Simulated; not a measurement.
# Ba2ReSi6Mg, LDA: a self-consistent calculation at fixed positions

Program: an electronic-structure code (development build), plane waves with its own PAW datasets. The cell is a known structure type with other elements put in, at an estimated volume. It was generated, and needn't be a real material.

## Input

Lengths are in Å, energies in eV and positions fractional. Keys for the starting density, mixing and convergence are left out.

```yaml
crystal:
  lattice:
    - [0.0, 4.46876337, 4.46876337]
    - [4.46876337, 0.0, 4.46876337]
    - [4.46876337, 4.46876337, 0.0]
  atoms:
    - { symbol: Ba, position: [0.25, 0.25, 0.25] }
    - { symbol: Ba, position: [0.75, 0.75, 0.75] }
    - { symbol: Re, position: [0.0, 0.0, 0.0] }
    - { symbol: Si, position: [0.7575, 0.2425, 0.2425] }
    - { symbol: Si, position: [0.2425, 0.7575, 0.2425] }
    - { symbol: Si, position: [0.2425, 0.7575, 0.7575] }
    - { symbol: Si, position: [0.7575, 0.2425, 0.7575] }
    - { symbol: Si, position: [0.2425, 0.2425, 0.7575] }
    - { symbol: Si, position: [0.7575, 0.7575, 0.2425] }
    - { symbol: Mg, position: [0.5, 0.5, 0.5] }
kpoints:
  mp_grid: { grid: [4, 4, 4], shift: [0.0, 0.0, 0.0] }
magnetization:
  spin_polarized: false
scf:
  occupations: { method: gaussian, width: 0.078 }
  lower_state_search: "off"
hamiltonian:
  pseudopotentials: { kind: paw }
  xc: lda
basis:
  ecutwfc: 420
```

## Result

- Free energy: -27715.8504 eV per cell, -2771.5850 eV per atom (its zero depends on the PAW datasets)
- Energy extrapolated to zero smearing: -27715.8425 eV per cell
- Valence electrons: 69
- k-points at the start of the run: 8
- Spin: not polarised

Electrons near each atom are the smooth valence density's integral over a sphere (radii in Å: Ba 1.40, Re 1.40, Si 1.40, Mg 1.40). The spheres may overlap, only waves up to 11 Å⁻¹ are summed, and the values aren't ionic charges.

| Atom | Electrons |
|---|---|
| Ba 1 | 7.56 |
| Ba 2 | 7.56 |
| Re 3 | 15.14 |
| Si 4 | 3.70 |
| Si 5 | 3.70 |
| Si 6 | 3.70 |
| Si 7 | 3.70 |
| Si 8 | 3.70 |
| Si 9 | 3.70 |
| Mg 10 | 10.12 |

Long-wave Fourier components of the smooth valence density, as its integral over the cell times exp(-iG·r), in electrons:

| h k l | d, Å | Re | Im |
|---|---|---|---|
| 0 0 1 | 5.160 | 4.14 | 0.00 |
| 0 1 0 | 5.160 | 4.14 | 0.00 |
| 1 0 0 | 5.160 | 4.14 | 0.00 |
| 1 1 1 | 5.160 | 4.14 | 0.00 |
| 0 1 1 | 4.469 | 12.5 | 0.00 |
| 1 0 1 | 4.469 | 12.5 | 0.00 |
| 1 1 0 | 4.469 | 12.5 | 0.00 |
| 0 1 -1 | 3.160 | 21.3 | 0.00 |
| 1 0 -1 | 3.160 | 21.3 | 0.00 |
| 1 1 2 | 3.160 | 21.3 | 0.00 |
| 1 2 1 | 3.160 | 21.3 | 0.00 |
| 1 -1 0 | 3.160 | 21.3 | 0.00 |
| 2 1 1 | 3.160 | 21.3 | 0.00 |
| 0 1 2 | 2.695 | 0.61 | 0.00 |

This state isn't known to be the ground state.
